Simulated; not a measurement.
# O6W2, r2SCAN: a self-consistent calculation at fixed positions

Program: an electronic-structure code (development build), plane waves with its own PAW datasets. The cell is strained, with displaced atoms. It was generated, and needn't be a real material.

## Input

Lengths are in Å, energies in eV and positions fractional. Keys for the starting density, mixing and convergence are left out.

```yaml
crystal:
  lattice:
    - [5.7201295, 0.00570735, -0.00491133]
    - [0.00570735, 5.68650242, 0.0031163]
    - [-0.00330927, 0.00209977, 3.85277705]
  atoms:
    - { symbol: O, position: [0.24615903, 0.2539533, 0.48284451] }
    - { symbol: O, position: [0.75422833, 0.7484153, 0.51184381] }
    - { symbol: W, position: [0.25012219, 0.25102915, 0.94044031] }
    - { symbol: W, position: [0.74894335, 0.74788161, 0.06425723] }
    - { symbol: O, position: [0.99139661, 0.99755991, 0.98444925] }
    - { symbol: O, position: [0.49895943, 0.99441522, 0.00992148] }
    - { symbol: O, position: [0.50785127, 0.50939579, 0.0027166] }
    - { symbol: O, position: [0.00018665, 0.50444628, 0.01001164] }
kpoints:
  mp_grid: { grid: [3, 3, 5], shift: [0.5, 0.0, 0.0] }
magnetization:
  spin_polarized: false
scf:
  occupations: { method: cold, width: 0.0547 }
  lower_state_search: "off"
hamiltonian:
  pseudopotentials: { kind: paw }
  xc: r2scan
basis:
  ecutwfc: 500
```

## Result

- Free energy: -24206.8247 eV per cell, -3025.8531 eV per atom (its zero depends on the PAW datasets)
- Energy extrapolated to zero smearing: -24206.8247 eV per cell
- Valence electrons: 64
- k-points at the start of the run: 23
- Spin: not polarised

Electrons near each atom are the smooth valence density's integral over a sphere (radii in Å: O 0.95, W 1.40). The spheres may overlap, only waves up to 11 Å⁻¹ are summed, and the values aren't ionic charges.

| Atom | Electrons |
|---|---|
| O 1 | 5.82 |
| O 2 | 5.86 |
| W 3 | 12.70 |
| W 4 | 13.12 |
| O 5 | 5.66 |
| O 6 | 5.67 |
| O 7 | 5.68 |
| O 8 | 5.67 |

Long-wave Fourier components of the smooth valence density, as the integral over the cell of the density times exp(-iG·r), in electrons:

| h k l | d, Å | Re | Im |
|---|---|---|---|
| 1 0 0 | 5.720 | 0.21 | 0.57 |
| 0 1 0 | 5.686 | -0.39 | 0.81 |
| 1 1 0 | 4.037 | -28.3 | -0.31 |
| 1 -1 0 | 4.029 | 28.3 | 0.31 |
| 0 0 1 | 3.853 | 26.4 | -0.65 |
| 1 0 -1 | 3.198 | -5.23 | -0.20 |
| 1 0 1 | 3.193 | 4.61 | 0.90 |
| 0 1 1 | 3.191 | 4.96 | 1.11 |
| 0 1 -1 | 3.188 | -4.94 | -0.03 |
| 2 0 0 | 2.860 | -4.66 | 0.01 |
| 0 2 0 | 2.843 | -4.62 | -0.30 |
| 1 1 -1 | 2.788 | -3.38 | -1.58 |
| 1 -1 -1 | 2.787 | 3.48 | -0.39 |
| 1 1 1 | 2.787 | -3.60 | 0.81 |

This state isn't known to be the ground state.
